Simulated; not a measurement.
# BeBa4Sb2, r2SCAN: a self-consistent calculation at fixed positions

Program: an electronic-structure code (development build), plane waves with its own PAW datasets. The cell is a known structure type with other elements put in, then strained and with its atoms displaced. It was generated, and needn't be a real material.

## Input

Lengths are in Å, energies in eV and positions fractional. Keys for the starting density, mixing and convergence are left out.

```yaml
crystal:
  lattice:
    - [2.996939, 5.078035, 0.055929]
    - [-2.940209, 5.045282, 0.061857]
    - [-0.027884, -3.271485, 9.070043]
  atoms:
    - { symbol: Be, position: [0.989785, 0.002039, 0.993702] }
    - { symbol: Ba, position: [0.379776, 0.381695, 0.129791] }
    - { symbol: Ba, position: [0.625457, 0.628401, 0.872256] }
    - { symbol: Sb, position: [0.080373, 0.068876, 0.244739] }
    - { symbol: Sb, position: [0.936574, 0.91291, 0.767304] }
    - { symbol: Ba, position: [0.185763, 0.222915, 0.623374] }
    - { symbol: Ba, position: [0.779394, 0.798144, 0.374401] }
kpoints:
  mp_grid: { grid: [4, 4, 2], shift: [0.5, 0.0, 0.0] }
magnetization:
  spin_polarized: false
scf:
  occupations: { method: fermi_dirac }
  lower_state_search: "off"
hamiltonian:
  pseudopotentials: { kind: paw }
  xc: r2scan
basis:
  ecutwfc: 500
```

## Result

- Free energy: -36953.1043 eV per cell, -5279.0149 eV per atom (its zero depends on the PAW datasets)
- Energy extrapolated to zero smearing: -36952.9812 eV per cell
- Valence electrons: 72
- k-points at the start of the run: 16
- Spin: not polarised

Electrons near each atom are the smooth valence density's integral over a sphere (radii in Å: Be 1.31, Ba 1.40, Sb 1.40). The spheres may overlap, only waves up to 11 Å⁻¹ are summed, and the values aren't ionic charges.

| Atom | Electrons |
|---|---|
| Be 1 | 2.11 |
| Ba 2 | 7.38 |
| Ba 3 | 7.39 |
| Sb 4 | 13.25 |
| Sb 5 | 13.34 |
| Ba 6 | 7.37 |
| Ba 7 | 7.37 |

Long-wave Fourier components of the smooth valence density, as its integral over the cell times exp(-iG·r), in electrons:

| h k l | d, Å | Re | Im |
|---|---|---|---|
| 0 0 1 | 9.107 | 3.38 | -0.17 |
| 1 0 0 | 5.066 | 17.8 | -0.52 |
| 0 1 0 | 5.022 | 16.6 | 1.32 |
| 1 1 -1 | 4.955 | 16.1 | 1.36 |
| 1 0 -1 | 4.800 | 2.77 | -1.25 |
| 1 1 0 | 4.781 | 5.27 | -0.37 |
| 0 1 -1 | 4.754 | 3.90 | 1.90 |
| 0 0 2 | 4.554 | -22.4 | 1.86 |
| 1 0 1 | 4.130 | -12.9 | 1.71 |
| 0 1 1 | 4.111 | -13.1 | -0.07 |
| 1 1 -2 | 4.022 | -14.3 | -0.34 |
| 1 1 1 | 3.756 | 0.91 | 0.71 |
| 1 0 -2 | 3.728 | -0.75 | 0.43 |
| 0 1 -2 | 3.702 | -0.03 | -3.22 |

This state isn't known to be the ground state.
